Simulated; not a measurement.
# Ba2Au4S4, r2SCAN: a self-consistent calculation at fixed positions

Program: an electronic-structure code (development build), plane waves with its own PAW datasets. The cell is strained, with displaced atoms. It was generated, and needn't be a real material.

## Input

Lengths are in Å, energies in eV and positions fractional. Keys for the starting density, mixing and convergence are left out.

```yaml
crystal:
  lattice:
    - [-0.054444, 6.508538, -0.078519]
    - [6.153283, -0.054444, -0.078288]
    - [3.127756, 3.305614, -6.374087]
  atoms:
    - { symbol: Ba, position: [0.375095, 0.628869, 0.749352] }
    - { symbol: Ba, position: [0.626287, 0.369664, 0.251592] }
    - { symbol: Au, position: [0.998567, 0.492755, 0.503695] }
    - { symbol: Au, position: [0.492442, 0.992319, 0.009384] }
    - { symbol: Au, position: [0.988726, 0.993155, 0.499959] }
    - { symbol: Au, position: [0.00432, 0.002548, 2.0e-06] }
    - { symbol: S, position: [0.130059, 0.375426, 0.239095] }
    - { symbol: S, position: [0.3809, 0.123641, 0.732301] }
    - { symbol: S, position: [0.87381, 0.623069, 0.750576] }
    - { symbol: S, position: [0.608789, 0.869694, 0.258363] }
kpoints:
  mp_grid: { grid: [3, 4, 3], shift: [0.5, 0.5, 0.5] }
magnetization:
  spin_polarized: false
scf:
  occupations: { method: fermi_dirac, width: 0.013 }
  lower_state_search: "off"
hamiltonian:
  pseudopotentials: { kind: paw }
  xc: r2scan
basis:
  ecutwfc: 500
```

## Result

- Free energy: -68216.5812 eV per cell, -6821.6581 eV per atom (its zero depends on the PAW datasets)
- Energy extrapolated to zero smearing: -68216.5812 eV per cell
- Valence electrons: 120
- k-points at the start of the run: 18
- Spin: not polarised

Electrons near each atom are the smooth valence density's integral over a sphere (radii in Å: Ba 1.40, Au 1.40, S 1.32). The spheres may overlap, only waves up to 11 Å⁻¹ are summed, and the values aren't ionic charges.

| Atom | Electrons |
|---|---|
| Ba 1 | 7.37 |
| Ba 2 | 7.36 |
| Au 3 | 18.04 |
| Au 4 | 17.94 |
| Au 5 | 18.17 |
| Au 6 | 17.95 |
| S 7 | 5.63 |
| S 8 | 5.54 |
| S 9 | 5.76 |
| S 10 | 5.60 |

Long-wave Fourier components of the smooth valence density, as its integral over the cell times exp(-iG·r), in electrons:

| h k l | d, Å | Re | Im |
|---|---|---|---|
| 0 0 1 | 6.293 | -0.58 | -0.61 |
| 1 0 1 | 5.839 | -22.8 | -0.99 |
| 1 0 0 | 5.722 | 22.4 | -0.19 |
| 0 1 1 | 5.583 | 22.1 | -0.73 |
| 0 1 0 | 5.472 | 23.0 | 0.54 |
| 1 -1 0 | 4.510 | -0.77 | 0.82 |
| 1 1 1 | 4.431 | 0.24 | -2.44 |
| 1 1 2 | 3.685 | 4.45 | 2.42 |
| 1 -1 -1 | 3.668 | -4.49 | -1.08 |
| 1 -1 1 | 3.663 | 4.61 | -0.02 |
| 1 0 2 | 3.566 | 32.1 | 1.11 |
| 1 1 0 | 3.564 | -4.45 | -1.35 |
| 0 1 2 | 3.508 | 31.4 | -0.67 |
| 1 0 -1 | 3.486 | -31.2 | -3.33 |

This state isn't known to be the ground state.
